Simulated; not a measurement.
# Mg2Bi4Si4, HSE06: a self-consistent calculation at fixed positions

Program: an electronic-structure code (development build), plane waves with its own PAW datasets. The cell is a known structure type with other elements put in, then strained and with its atoms displaced. It was generated, and needn't be a real material.

## Input

Lengths are in Å, energies in eV and positions fractional. Keys for the starting density, mixing and convergence are left out.

```yaml
crystal:
  lattice:
    - [6.952196, 0.208276, -0.105948]
    - [0.208276, 7.432079, -0.120634]
    - [-0.062198, -0.070819, 4.409916]
  atoms:
    - { symbol: Mg, position: [0.01283, 0.00295, 0.008297] }
    - { symbol: Mg, position: [0.508153, 0.506001, 0.994316] }
    - { symbol: Bi, position: [0.176364, 0.658361, 0.515112] }
    - { symbol: Bi, position: [0.3252, 0.176108, 0.511257] }
    - { symbol: Bi, position: [0.811232, 0.319425, 0.496149] }
    - { symbol: Bi, position: [0.668191, 0.824968, 0.486198] }
    - { symbol: Si, position: [0.378169, 0.864864, 0.986516] }
    - { symbol: Si, position: [0.129497, 0.39371, 0.021106] }
    - { symbol: Si, position: [0.632022, 0.120456, 0.995387] }
    - { symbol: Si, position: [0.868475, 0.612028, 0.011578] }
kpoints:
  mp_grid: { grid: [2, 1, 2], shift: [0, 0, 0] }
magnetization:
  spin_polarized: false
scf:
  occupations: { method: fermi_dirac, width: 0.0234 }
hamiltonian:
  pseudopotentials: { kind: paw }
  xc: hse06
basis:
  ecutwfc: 420
```

## Result

The hybrid ran on the mesh above. Its free energy and density were then corrected to a 3×3×4 mesh, by adding the change that a PBE run showed between the two meshes.

- Free energy: -55990.9761 eV per cell, -5599.0976 eV per atom (its zero depends on the PAW datasets)
- Valence electrons: 96
- k-points at the start of the run: 4
- Spin: not polarised

Electrons near each atom are the smooth valence density's integral over a sphere (radii in Å: Mg 1.40, Bi 1.40, Si 1.40). The spheres may overlap, only waves up to 11 Å⁻¹ are summed, and the values aren't ionic charges.

| Atom | Electrons |
|---|---|
| Mg 1 | 8.84 |
| Mg 2 | 8.92 |
| Bi 3 | 12.80 |
| Bi 4 | 12.77 |
| Bi 5 | 12.79 |
| Bi 6 | 12.79 |
| Si 7 | 3.15 |
| Si 8 | 3.23 |
| Si 9 | 3.13 |
| Si 10 | 3.23 |

Long-wave Fourier components of the smooth valence density, as its integral over the cell times exp(-iG·r), in electrons:

| h k l | d, Å | Re | Im |
|---|---|---|---|
| 0 1 0 | 7.420 | -1.39 | -0.46 |
| 1 0 0 | 6.942 | -1.75 | 0.07 |
| 1 1 0 | 5.220 | 2.55 | -0.45 |
| 1 -1 0 | 4.930 | 1.87 | 0.76 |
| 0 0 1 | 4.407 | -17.8 | 0.25 |
| 0 1 -1 | 3.842 | 0.12 | 1.80 |
| 1 0 -1 | 3.768 | -1.19 | 0.37 |
| 0 1 1 | 3.738 | 0.54 | 0.30 |
| 0 2 0 | 3.710 | -5.59 | -2.26 |
| 1 0 1 | 3.674 | 3.38 | -0.90 |
| 2 0 0 | 3.471 | -7.53 | -3.33 |
| 1 1 -1 | 3.441 | 20.1 | -2.83 |
| 1 2 0 | 3.353 | -20.2 | -3.08 |
| 1 1 1 | 3.299 | 18.2 | -1.59 |

This state isn't known to be the ground state.
